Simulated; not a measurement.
# SmP, PBE: a self-consistent calculation at fixed positions

Program: an electronic-structure code (development build), plane waves with its own PAW datasets. The cell is a crystal's, with a point defect. It was generated, and needn't be a real material.

## Input

Lengths are in Å, energies in eV and positions fractional. Keys for the starting density, mixing and convergence are left out.

```yaml
crystal:
  lattice:
    - [0.032334, 2.881724, 2.85532]
    - [2.956499, 0.013593, 2.87406]
    - [2.944412, 2.888377, 0.02568]
  atoms:
    - { symbol: Sm, position: [0.006848, 0.038436, 0.939793], spin: 5.0 }
    - { symbol: P, position: [0.502162, 0.522095, 0.476624], spin: 0.0 }
kpoints:
  mp_grid: { grid: [5, 5, 5], shift: [0.5, 0.0, 0.5] }
magnetization:
  spin_polarized: true
  magnetic_field: -12.37
scf:
  occupations: { method: gaussian, width: 0.1402 }
hamiltonian:
  pseudopotentials: { kind: paw }
  xc: pbe
basis:
  ecutwfc: 420
```

## Result

- Free energy: -9002.6714 eV per cell, -4501.3357 eV per atom (its zero depends on the PAW datasets)
- Energy extrapolated to zero smearing: -9002.6278 eV per cell
- Valence electrons: 21
- k-points at the start of the run: 63
- Spin: collinear
- Total spin moment of the cell: about -5.1 μB

Electrons near each atom are the smooth valence density's integral over a sphere (radii in Å: Sm 1.40, P 1.39). The spheres may overlap, only waves up to 11 Å⁻¹ are summed, and the values aren't ionic charges. The spin moments are the program's own, from other spheres that don't overlap.

| Atom | Electrons | Spin moment, μB |
|---|---|---|
| Sm 1 | 13.72 | -5.22 |
| P 2 | 4.57 | 0.20 |

Long-wave Fourier components of the smooth valence density, as its integral over the cell times exp(-iG·r), in electrons:

| h k l | d, Å | Re | Im |
|---|---|---|---|
| 1 1 1 | 3.362 | 7.25 | 0.92 |
| 0 1 0 | 3.341 | 7.01 | -1.98 |
| 0 0 1 | 3.322 | 6.59 | 3.20 |
| 1 0 0 | 3.312 | 7.23 | -0.38 |
| 0 1 1 | 2.934 | 10.2 | 1.16 |
| 1 0 1 | 2.878 | 9.50 | 2.94 |
| 1 1 0 | 2.852 | 9.51 | -2.54 |
| 1 1 2 | 2.062 | 5.17 | 2.50 |
| 1 2 1 | 2.061 | 5.68 | -0.84 |
| 1 -1 0 | 2.047 | 5.57 | 1.09 |
| 1 0 -1 | 2.029 | 5.11 | -2.20 |
| 2 1 1 | 2.028 | 5.54 | 0.26 |
| 0 1 -1 | 2.023 | 4.54 | -3.11 |
| 1 2 2 | 1.773 | 3.96 | 0.94 |

This state isn't known to be the ground state. An open f shell has many self-consistent states, and a run often ends in a higher one.
